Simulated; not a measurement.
# PuAu2Si2, a composed functional: a self-consistent calculation at fixed positions

Program: an electronic-structure code (development build), plane waves with its own PAW datasets. The cell matches entry 1510460 of the Crystallography Open Database, at 1.030 times its volume per atom.

## Input

Lengths are in Å, energies in eV and positions fractional. Keys for the starting density, mixing and convergence are left out.

```yaml
crystal:
  lattice:
    - [0.0, 4.293723, 0.0]
    - [4.293723, 0.0, 0.0]
    - [2.146862, 2.146862, -5.148731]
  atoms:
    - { symbol: Pu, position: [0.0, 0.0, 0.0] }
    - { symbol: Au, position: [0.75, 0.25, 0.5] }
    - { symbol: Au, position: [0.25, 0.75, 0.5] }
    - { symbol: Si, position: [0.3312, 0.3312, 0.3376] }
    - { symbol: Si, position: [0.6688, 0.6688, 0.6624] }
kpoints:
  mp_grid: { grid: [5, 5, 4], shift: [0.0, 0.0, 0.5] }
magnetization:
  spin_polarized: false
scf:
  occupations: { method: fermi_dirac }
  lower_state_search: "off"
hamiltonian:
  pseudopotentials: { kind: paw }
  xc:
    exchange: { pbe: { weight: 1.0, kappa: 0.747, mu: 0.1269 } }
    correlation: pbe
basis:
  ecutwfc: 420
```

## Result

- Free energy: -42096.5671 eV per cell, -8419.3134 eV per atom (its zero depends on the PAW datasets)
- Energy extrapolated to zero smearing: -42096.2303 eV per cell
- Valence electrons: 62
- k-points at the start of the run: 30
- Spin: not polarised

Electrons near each atom are the smooth valence density's integral over a sphere (radii in Å: Pu 1.40, Au 1.40, Si 1.40). The spheres may overlap, only waves up to 11 Å⁻¹ are summed, and the values aren't ionic charges.

| Atom | Electrons |
|---|---|
| Pu 1 | 13.10 |
| Au 2 | 18.46 |
| Au 3 | 18.46 |
| Si 4 | 4.09 |
| Si 5 | 4.09 |

Long-wave Fourier components of the smooth valence density, as the integral over the cell of the density times exp(-iG·r), in electrons:

| h k l | d, Å | Re | Im |
|---|---|---|---|
| 0 0 1 | 5.149 | -22.5 | 0.00 |
| 0 1 0 | 3.963 | 8.04 | 0.00 |
| 0 1 1 | 3.963 | 8.04 | 0.00 |
| 1 0 0 | 3.963 | 8.04 | 0.00 |
| 1 0 1 | 3.963 | 8.04 | 0.00 |
| 1 1 1 | 3.036 | -13.9 | 0.00 |
| 1 -1 0 | 3.036 | -13.9 | 0.00 |
| 0 1 2 | 2.681 | 7.67 | 0.00 |
| 0 1 -1 | 2.681 | 7.67 | 0.00 |
| 1 0 2 | 2.681 | 7.67 | 0.00 |
| 1 0 -1 | 2.681 | 7.67 | 0.00 |
| 1 1 0 | 2.615 | 25.7 | 0.00 |
| 1 1 2 | 2.615 | 25.7 | 0.00 |
| 1 -1 1 | 2.615 | 25.7 | 0.00 |

This state isn't known to be the ground state.
